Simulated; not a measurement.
# Au2F10Cu2, PBE: a self-consistent calculation at fixed positions

Program: an electronic-structure code (development build), plane waves with its own PAW datasets. The cell is strained, with displaced atoms. It was generated, and needn't be a real material.

## Input

Lengths are in Å, energies in eV and positions fractional. Keys for the starting density, mixing and convergence are left out.

```yaml
crystal:
  lattice:
    - [5.552367, 0.008594, 0.008493]
    - [-0.523278, 3.900454, 3.503781]
    - [-0.603227, -6.228228, 3.579563]
  atoms:
    - { symbol: Au, position: [0.004324, 0.966436, 0.981303] }
    - { symbol: Au, position: [0.987261, 0.473287, 0.504258] }
    - { symbol: F, position: [0.142948, 0.494312, 0.264754] }
    - { symbol: F, position: [0.14095, 0.053535, 0.749165] }
    - { symbol: F, position: [0.868747, 0.973146, 0.214019] }
    - { symbol: F, position: [0.84772, 0.492189, 0.760614] }
    - { symbol: F, position: [0.5363, 0.492422, 0.003276] }
    - { symbol: F, position: [0.506172, 0.013887, 0.521119] }
    - { symbol: F, position: [0.681999, 0.572141, 0.388662] }
    - { symbol: F, position: [0.709308, 0.014879, 0.879054] }
    - { symbol: F, position: [0.279427, 0.997559, 0.098928] }
    - { symbol: F, position: [0.300828, 0.479856, 0.642593] }
    - { symbol: Cu, position: [0.475956, 0.735255, 0.265553] }
    - { symbol: Cu, position: [0.505018, 0.245135, 0.735309] }
kpoints:
  mp_grid: { grid: [4, 4, 3], shift: [0.0, 0.0, 0.0] }
magnetization:
  spin_polarized: false
scf:
  occupations: { method: fermi_dirac }
  lower_state_search: "off"
hamiltonian:
  pseudopotentials: { kind: paw }
  xc: pbe
basis:
  ecutwfc: 420
```

## Result

- Free energy: -47618.8698 eV per cell, -3401.3478 eV per atom (its zero depends on the PAW datasets)
- Energy extrapolated to zero smearing: -47618.7794 eV per cell
- Valence electrons: 146
- k-points at the start of the run: 26
- Spin: not polarised

Electrons near each atom are the smooth valence density's integral over a sphere (radii in Å: Au 1.40, F 0.96, Cu 1.40). The spheres may overlap, only waves up to 11 Å⁻¹ are summed, and the values aren't ionic charges.

| Atom | Electrons |
|---|---|
| Au 1 | 19.19 |
| Au 2 | 17.94 |
| F 3 | 6.65 |
| F 4 | 6.65 |
| F 5 | 6.70 |
| F 6 | 6.64 |
| F 7 | 6.66 |
| F 8 | 6.81 |
| F 9 | 6.72 |
| F 10 | 6.80 |
| F 11 | 6.97 |
| F 12 | 6.71 |
| Cu 13 | 18.58 |
| Cu 14 | 19.32 |

Long-wave Fourier components of the smooth valence density, as its integral over the cell times exp(-iG·r), in electrons:

| h k l | d, Å | Re | Im |
|---|---|---|---|
| 0 0 1 | 6.825 | -1.08 | 5.02 |
| 1 0 0 | 5.487 | -6.30 | 0.22 |
| 0 1 0 | 4.983 | -1.03 | -0.35 |
| 0 1 -1 | 4.800 | -2.17 | 0.37 |
| 1 0 -1 | 4.550 | 8.04 | -0.07 |
| 1 0 1 | 4.046 | 1.94 | 0.90 |
| 1 -1 0 | 3.951 | 4.23 | -1.94 |
| 1 -1 1 | 3.687 | 64.8 | -7.89 |
| 1 1 -1 | 3.543 | 61.5 | 7.55 |
| 0 1 1 | 3.534 | 67.4 | 6.71 |
| 1 1 0 | 3.473 | 1.11 | -1.88 |
| 0 0 2 | 3.413 | -13.7 | 0.29 |
| 0 1 -2 | 3.343 | 12.1 | 3.53 |
| 1 -1 -1 | 3.203 | -2.85 | -5.10 |

This state isn't known to be the ground state.
